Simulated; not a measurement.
# In3Rh3Tb3, PBE +U: a self-consistent calculation at fixed positions

Program: an electronic-structure code (development build), plane waves with its own PAW datasets. The cell is a known structure type with other elements put in, at an estimated volume. It was generated, and needn't be a real material.

## Input

Lengths are in Å, energies in eV and positions fractional. Keys for the starting density, mixing and convergence are left out.

```yaml
crystal:
  lattice:
    - [7.431002, 0.0, 0.0]
    - [-3.715501, 6.435437, 0.0]
    - [0.0, 0.0, 3.860739]
  atoms:
    - { symbol: In, position: [0.245, 0.0, 0.0] }
    - { symbol: In, position: [0.755, 0.755, 0.0] }
    - { symbol: In, position: [0.0, 0.245, 0.0] }
    - { symbol: Rh, position: [0.0, 0.0, 0.5] }
    - { symbol: Rh, position: [0.3333, 0.6667, 0.0] }
    - { symbol: Rh, position: [0.6667, 0.3333, 0.0] }
    - { symbol: Tb, position: [0.585, 0.0, 0.5] }
    - { symbol: Tb, position: [0.415, 0.415, 0.5] }
    - { symbol: Tb, position: [0.0, 0.585, 0.5] }
kpoints:
  mp_grid: { grid: [3, 3, 5], shift: [0.0, 0.0, 0.0] }
magnetization:
  spin_polarized: false
scf:
  occupations: { method: cold, width: 0.1281 }
hamiltonian:
  pseudopotentials: { kind: paw }
  xc: pbe
  hubbard:
    projectors: all-electron-ortho-atomic
    sites: [{ species: Tb, l: f, u_eff: 5.16 }]
basis:
  ecutwfc: 420
```

## Result

- Free energy: -65818.8953 eV per cell, -7313.2106 eV per atom (its zero depends on the PAW datasets)
- Energy extrapolated to zero smearing: -65818.8884 eV per cell
- Valence electrons: 147
- k-points at the start of the run: 23 (the crystal's symmetry wasn't imposed)
- Spin: not polarised

Electrons near each atom are the smooth valence density's integral over a sphere (radii in Å: In 1.40, Rh 1.40, Tb 1.40). The spheres may overlap, only waves up to 11 Å⁻¹ are summed, and the values aren't ionic charges.

| Atom | Electrons |
|---|---|
| In 1 | 11.70 |
| In 2 | 11.70 |
| In 3 | 11.70 |
| Rh 4 | 16.51 |
| Rh 5 | 16.31 |
| Rh 6 | 16.31 |
| Tb 7 | 16.83 |
| Tb 8 | 16.83 |
| Tb 9 | 16.83 |

Eigenvalues of the Hubbard occupation matrices (for one spin):

- Tb 7 4f: 0.02 0.03 0.07 1.00 1.00 1.00 1.00
- Tb 8 4f: 0.02 0.03 0.07 1.00 1.00 1.00 1.00
- Tb 9 4f: 0.02 0.03 0.07 1.00 1.00 1.00 1.00

Long-wave Fourier components of the smooth valence density, as its integral over the cell times exp(-iG·r), in electrons:

| h k l | d, Å | Re | Im |
|---|---|---|---|
| 0 1 0 | 6.435 | 0.04 | 0.00 |
| 1 0 0 | 6.435 | 0.04 | 0.00 |
| 1 -1 0 | 6.435 | 0.02 | 0.00 |
| 0 0 1 | 3.861 | -0.64 | 0.00 |
| 1 1 0 | 3.716 | 12.7 | 7.99 |
| 1 -2 0 | 3.716 | 12.7 | 7.99 |
| 2 -1 0 | 3.716 | 12.7 | -7.99 |
| 0 1 1 | 3.311 | -5.67 | 0.00 |
| 0 1 -1 | 3.311 | -5.67 | 0.00 |
| 1 0 1 | 3.311 | -5.67 | 0.00 |
| 1 0 -1 | 3.311 | -5.66 | 0.00 |
| 1 -1 1 | 3.311 | -5.68 | 0.00 |
| 1 -1 -1 | 3.311 | -5.68 | 0.00 |
| 0 2 0 | 3.218 | 15.9 | 0.00 |

This state isn't known to be the ground state.
